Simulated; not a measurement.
# ZnAl2Se4, a composed functional: a self-consistent calculation at fixed positions

Program: an electronic-structure code (development build), plane waves with its own PAW datasets. The cell is a slab in vacuum. It was generated, and needn't be a real material.

## Input

Lengths are in Å, energies in eV and positions fractional. Keys for the starting density, mixing and convergence are left out.

```yaml
crystal:
  lattice:
    - [5.648263, 0.0, 0.0]
    - [-2.922327, 6.317926, 0.0]
    - [0.0, 0.0, 20.71945583]
  atoms:
    - { symbol: Zn, position: [0.169863, 0.30741, 0.55510822] }
    - { symbol: Al, position: [0.84606, 0.695197, 0.49532987] }
    - { symbol: Se, position: [0.169689, 0.798739, 0.41024244] }
    - { symbol: Se, position: [0.46379, 0.416655, 0.46153187] }
    - { symbol: Se, position: [0.732527, 0.98353, 0.53199371] }
    - { symbol: Se, position: [0.055073, 0.609415, 0.58975757] }
    - { symbol: Al, position: [0.545902, 0.072817, 0.43751977] }
kpoints:
  mp_grid: { grid: [4, 3, 1], shift: [0.0, 0.5, 0.0] }
magnetization:
  spin_polarized: false
scf:
  occupations: { method: fermi_dirac }
  lower_state_search: "off"
hamiltonian:
  pseudopotentials: { kind: paw }
  xc: { exchange: pbe, correlation: pbe }
efield:
  axis: 3
  dipole_correction: true
basis:
  ecutwfc: 420
```

## Result

- Free energy: -26272.9730 eV per cell, -3753.2819 eV per atom (its zero depends on the PAW datasets)
- Energy extrapolated to zero smearing: -26272.9542 eV per cell
- Valence electrons: 82
- k-points at the start of the run: 7
- Spin: not polarised

Electrons near each atom are the smooth valence density's integral over a sphere (radii in Å: Zn 1.40, Al 1.40, Se 1.40). The spheres may overlap, only waves up to 11 Å⁻¹ are summed, and the values aren't ionic charges.

| Atom | Electrons |
|---|---|
| Zn 1 | 11.01 |
| Al 2 | 2.20 |
| Se 3 | 15.11 |
| Se 4 | 15.06 |
| Se 5 | 15.02 |
| Se 6 | 14.91 |
| Al 7 | 2.01 |

Long-wave Fourier components of the smooth valence density, as its integral over the cell times exp(-iG·r), in electrons:

| h k l | d, Å | Re | Im |
|---|---|---|---|
| 0 0 1 | 20.720 | -74.4 | 2.25 |
| 0 0 2 | 10.360 | 54.2 | -4.30 |
| 0 0 3 | 6.907 | -28.1 | 5.95 |
| 0 1 0 | 6.318 | -7.86 | 8.48 |
| 0 1 1 | 6.043 | 10.1 | -9.96 |
| 0 1 -1 | 6.043 | 2.99 | -1.23 |
| 0 1 2 | 5.394 | -9.16 | 4.20 |
| 0 1 -2 | 5.394 | 2.91 | -7.70 |
| 1 -1 0 | 5.186 | -3.56 | 1.24 |
| 0 0 4 | 5.180 | 3.58 | -6.95 |
| 1 0 0 | 5.126 | 9.24 | -13.7 |
| 1 -1 1 | 5.031 | -8.69 | -5.43 |
| 1 -1 -1 | 5.031 | 10.1 | -0.54 |
| 1 0 1 | 4.976 | -10.7 | 19.1 |

This state isn't known to be the ground state.
